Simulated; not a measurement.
# Pa, PBE: a self-consistent calculation at fixed positions

Program: an electronic-structure code (development build), plane waves with its own PAW datasets. The cell matches entry 2310022 of the Crystallography Open Database, at 0.990 times its volume per atom.

## Input

Lengths are in Å, energies in eV and positions fractional. Keys for the starting density, mixing and convergence are left out.

```yaml
crystal:
  lattice:
    - [-1.956073, 1.956073, 1.613698]
    - [1.956073, -1.956073, 1.613698]
    - [1.956073, 1.956073, -1.613698]
  atoms:
    - { symbol: Pa, position: [0.0, 0.0, 0.0] }
kpoints:
  mp_grid: { grid: [7, 7, 6], shift: [0.0, 0.0, 0.0] }
magnetization:
  spin_polarized: false
scf:
  occupations: { method: fermi_dirac }
  lower_state_search: "off"
hamiltonian:
  pseudopotentials: { kind: paw }
  xc: pbe
basis:
  ecutwfc: 420
```

## Result

- Free energy: -13647.8718 eV per cell, -13647.8718 eV per atom (its zero depends on the PAW datasets)
- Energy extrapolated to zero smearing: -13647.8341 eV per cell
- Valence electrons: 13
- k-points at the start of the run: 88
- Spin: not polarised

Electrons near each atom are the smooth valence density's integral over a sphere (radii in Å: Pa 1.40). The spheres may overlap, only waves up to 11 Å⁻¹ are summed, and the values aren't ionic charges.

| Atom | Electrons |
|---|---|
| Pa 1 | 10.03 |

Long-wave Fourier components of the smooth valence density, as its integral over the cell times exp(-iG·r), in electrons:

| h k l | d, Å | Re | Im |
|---|---|---|---|
| 0 0 1 | 2.766 | 3.96 | 0.00 |
| 1 -1 0 | 2.766 | 3.98 | 0.00 |
| 1 0 -1 | 2.490 | 3.08 | 0.00 |
| 0 1 0 | 2.490 | 3.08 | 0.00 |
| 0 1 -1 | 2.490 | 3.08 | 0.00 |
| 1 0 0 | 2.490 | 3.08 | 0.00 |
| 1 -1 1 | 1.956 | 1.44 | 0.00 |
| 1 -1 -1 | 1.956 | 1.44 | 0.00 |
| 1 1 -1 | 1.614 | 0.56 | 0.00 |
| 0 1 -2 | 1.538 | 0.34 | 0.00 |
| 1 0 -2 | 1.538 | 0.34 | 0.00 |
| 1 -2 0 | 1.538 | 0.34 | 0.00 |
| 2 -1 0 | 1.538 | 0.34 | 0.00 |
| 0 1 1 | 1.538 | 0.34 | 0.00 |

This state isn't known to be the ground state.
